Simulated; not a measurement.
# CaF6Cr, r2SCAN: a self-consistent calculation at fixed positions

Program: an electronic-structure code (development build), plane waves with its own PAW datasets. The cell is a known structure type with other elements put in, at an estimated volume. It was generated, and needn't be a real material.

## Input

Lengths are in Å, energies in eV and positions fractional. Keys for the starting density, mixing and convergence are left out.

```yaml
crystal:
  lattice:
    - [2.61912758, 4.5364593, 0.0]
    - [-2.61912758, 4.5364593, 0.0]
    - [-2.61912758, 1.51215005, 4.90854664]
  atoms:
    - { symbol: Ca, position: [0.5, 0.0, 0.5] }
    - { symbol: F, position: [0.249, 0.846, 0.79] }
    - { symbol: F, position: [0.905, 0.459, 0.79] }
    - { symbol: F, position: [0.636, 0.115, 0.79] }
    - { symbol: F, position: [0.751, 0.154, 0.21] }
    - { symbol: F, position: [0.095, 0.541, 0.21] }
    - { symbol: F, position: [0.364, 0.885, 0.21] }
    - { symbol: Cr, position: [0.0, 0.0, 0.0] }
kpoints:
  mp_grid: { grid: [4, 5, 4], shift: [0.0, 0.5, 0.5] }
magnetization:
  spin_polarized: false
scf:
  occupations: { method: methfessel_paxton, width: 0.2247 }
  lower_state_search: "off"
hamiltonian:
  pseudopotentials: { kind: paw }
  xc: r2scan
total_charge: -2
basis:
  ecutwfc: 500
```

## Result

- Free energy: -10060.0200 eV per cell, -1257.5025 eV per atom (its zero depends on the PAW datasets)
- Energy extrapolated to zero smearing: -10059.9800 eV per cell
- Valence electrons: 68
- k-points at the start of the run: 40
- Spin: not polarised

Electrons near each atom are the smooth valence density's integral over a sphere (radii in Å: Ca 1.40, F 0.96, Cr 1.40). The spheres may overlap, only waves up to 11 Å⁻¹ are summed, and the values aren't ionic charges.

| Atom | Electrons |
|---|---|
| Ca 1 | 8.73 |
| F 2 | 6.81 |
| F 3 | 6.81 |
| F 4 | 6.81 |
| F 5 | 6.81 |
| F 6 | 6.81 |
| F 7 | 6.81 |
| Cr 8 | 14.70 |

Long-wave Fourier components of the smooth valence density, as its integral over the cell times exp(-iG·r), in electrons:

| h k l | d, Å | Re | Im |
|---|---|---|---|
| 0 0 1 | 4.909 | 14.0 | 0.00 |
| 1 0 0 | 4.335 | 6.33 | 0.00 |
| 1 1 0 | 4.335 | 6.33 | 0.00 |
| 0 1 1 | 4.335 | 6.33 | 0.00 |
| 1 0 -1 | 3.862 | 21.7 | 0.00 |
| 0 1 0 | 3.862 | 21.7 | 0.00 |
| 1 1 1 | 3.862 | 21.7 | 0.00 |
| 0 1 2 | 2.859 | 11.7 | 0.00 |
| 1 0 1 | 2.859 | 11.7 | 0.00 |
| 1 1 -1 | 2.859 | 11.7 | 0.00 |
| 1 -1 -1 | 2.619 | -0.98 | 0.00 |
| 2 1 0 | 2.619 | -0.98 | 0.00 |
| 1 2 1 | 2.619 | -0.98 | 0.00 |
| 0 1 -1 | 2.470 | 3.44 | 0.00 |

This state isn't known to be the ground state.
